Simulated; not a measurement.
# Bi4Y2Pd2, PBE: a self-consistent calculation at fixed positions

Program: an electronic-structure code (development build), plane waves with its own PAW datasets. The cell is a known structure type with other elements put in, then strained and with its atoms displaced. It was generated, and needn't be a real material.

## Input

Lengths are in Å, energies in eV and positions fractional. Keys for the starting density, mixing and convergence are left out.

```yaml
crystal:
  lattice:
    - [4.429047, -0.041505, -0.027006]
    - [-0.041505, 4.451781, -0.094488]
    - [-0.057856, -0.202425, 9.822018]
  atoms:
    - { symbol: Bi, position: [0.25274, 0.266823, 0.801662] }
    - { symbol: Bi, position: [0.698756, 0.758792, 0.20307] }
    - { symbol: "Y", position: [0.714167, 0.737906, 0.762868] }
    - { symbol: "Y", position: [0.248278, 0.239048, 0.230647] }
    - { symbol: Bi, position: [0.747835, 0.228814, 0.525383] }
    - { symbol: Bi, position: [0.22058, 0.731832, 0.495163] }
    - { symbol: Pd, position: [0.711078, 0.251047, 0.014535] }
    - { symbol: Pd, position: [0.24933, 0.779607, 0.999765] }
kpoints:
  mp_grid: { grid: [4, 4, 2], shift: [0.0, 0.0, 0.0] }
magnetization:
  spin_polarized: false
scf:
  occupations: { method: fermi_dirac }
  lower_state_search: "off"
hamiltonian:
  pseudopotentials: { kind: paw }
  xc: pbe
basis:
  ecutwfc: 420
```

## Result

- Free energy: -71233.2434 eV per cell, -8904.1554 eV per atom (its zero depends on the PAW datasets)
- Energy extrapolated to zero smearing: -71233.1625 eV per cell
- Valence electrons: 118
- k-points at the start of the run: 20
- Spin: not polarised

Electrons near each atom are the smooth valence density's integral over a sphere (radii in Å: Bi 1.40, Y 1.40, Pd 1.40). The spheres may overlap, only waves up to 11 Å⁻¹ are summed, and the values aren't ionic charges.

| Atom | Electrons |
|---|---|
| Bi 1 | 12.97 |
| Bi 2 | 13.00 |
| Y 3 | 8.91 |
| Y 4 | 8.91 |
| Bi 5 | 12.93 |
| Bi 6 | 12.92 |
| Pd 7 | 17.24 |
| Pd 8 | 17.24 |

Long-wave Fourier components of the smooth valence density, as its integral over the cell times exp(-iG·r), in electrons:

| h k l | d, Å | Re | Im |
|---|---|---|---|
| 0 0 1 | 9.815 | 17.2 | 0.16 |
| 0 0 2 | 4.907 | 18.2 | -5.72 |
| 0 1 0 | 4.448 | 2.22 | -0.16 |
| 1 0 0 | 4.428 | -6.90 | -0.98 |
| 0 1 -1 | 4.117 | -4.15 | 1.43 |
| 1 0 -1 | 4.056 | -11.0 | -2.84 |
| 1 0 1 | 4.018 | -1.45 | 0.27 |
| 0 1 1 | 3.989 | 8.44 | -3.20 |
| 0 1 -2 | 3.367 | 0.55 | 1.44 |
| 1 0 -2 | 3.308 | -10.8 | -2.65 |
| 0 0 3 | 3.272 | -9.10 | 0.24 |
| 1 0 2 | 3.267 | 15.0 | 1.17 |
| 0 1 2 | 3.229 | 4.79 | -1.37 |
| 1 -1 0 | 3.169 | -13.3 | -0.62 |

This state isn't known to be the ground state.
